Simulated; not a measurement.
# MnNbF6, r2SCAN +U: a self-consistent calculation at fixed positions

Program: an electronic-structure code (development build), plane waves with its own PAW datasets. The cell is strained, with displaced atoms. It was generated, and needn't be a real material.

## Input

Lengths are in Å, energies in eV and positions fractional. Keys for the starting density, mixing and convergence are left out.

```yaml
crystal:
  lattice:
    - [5.456831, -0.033009, 0.033526]
    - [-2.757002, 4.663951, -0.015777]
    - [0.04894, -3.097279, 4.832865]
  atoms:
    - { symbol: Mn, position: [0.502949, 0.004276, 0.494284], spin: 4.5 }
    - { symbol: Nb, position: [0.001881, 0.017586, 0.998888], spin: -1.0 }
    - { symbol: F, position: [0.340742, 0.492757, 0.241488] }
    - { symbol: F, position: [0.759509, 0.091985, 0.233439] }
    - { symbol: F, position: [0.15138, 0.905594, 0.234206] }
    - { symbol: F, position: [0.649956, 0.51051, 0.74309] }
    - { symbol: F, position: [0.227941, 0.89186, 0.752698] }
    - { symbol: F, position: [0.868124, 0.116004, 0.760415] }
kpoints:
  mp_grid: { grid: [4, 5, 4], shift: [0.5, 0.5, 0.5] }
magnetization:
  spin_polarized: true
scf:
  occupations: { method: cold, width: 0.0147 }
hamiltonian:
  pseudopotentials: { kind: paw }
  xc: r2scan
  hubbard:
    projectors: all-electron-ortho-atomic
    sites: [{ species: Mn, l: d, u_eff: 2.96 }]
basis:
  ecutwfc: 500
```

## Result

- Free energy: -13333.2948 eV per cell, -1666.6618 eV per atom (its zero depends on the PAW datasets)
- Energy extrapolated to zero smearing: -13333.2948 eV per cell
- Valence electrons: 70
- k-points at the start of the run: 40
- Spin: collinear
- Total spin moment of the cell: about 4.0 μB

Electrons near each atom are the smooth valence density's integral over a sphere (radii in Å: Mn 1.40, Nb 1.40, F 0.96). The spheres may overlap, only waves up to 11 Å⁻¹ are summed, and the values aren't ionic charges. The spin moments are the program's own, from other spheres that don't overlap.

| Atom | Electrons | Spin moment, μB |
|---|---|---|
| Mn 1 | 14.02 | 4.24 |
| Nb 2 | 11.78 | -0.45 |
| F 3 | 6.79 | -0.01 |
| F 4 | 6.80 | 0.02 |
| F 5 | 6.76 | 0.00 |
| F 6 | 6.76 | 0.01 |
| F 7 | 6.77 | 0.02 |
| F 8 | 6.78 | -0.01 |

Eigenvalues of the Hubbard occupation matrices (spin up; spin down):

- Mn 1 3d: 0.99 0.99 1.00 1.00 1.00; 0.02 0.02 0.02 0.06 0.07

Long-wave Fourier components of the smooth valence density, as the integral over the cell of the density times exp(-iG·r), in electrons:

| h k l | d, Å | Re | Im |
|---|---|---|---|
| 0 0 1 | 4.833 | -1.12 | -0.30 |
| 1 -1 0 | 4.484 | -1.56 | 1.10 |
| 1 0 0 | 4.468 | -1.10 | -0.55 |
| 0 1 -1 | 4.425 | -1.47 | 0.38 |
| 1 -1 1 | 3.981 | 27.6 | 2.31 |
| 0 1 0 | 3.913 | 27.0 | -1.22 |
| 1 0 -1 | 3.913 | 28.0 | -1.70 |
| 1 0 1 | 2.881 | 10.4 | 0.67 |
| 1 -1 -1 | 2.863 | 9.09 | 0.81 |
| 0 1 -2 | 2.857 | 9.61 | -1.68 |
| 2 -1 0 | 2.728 | 1.56 | 0.83 |
| 1 -2 1 | 2.708 | 2.40 | 0.32 |
| 1 1 -1 | 2.680 | 2.45 | -2.08 |
| 1 -1 2 | 2.484 | -5.63 | -0.56 |

This state isn't known to be the ground state.
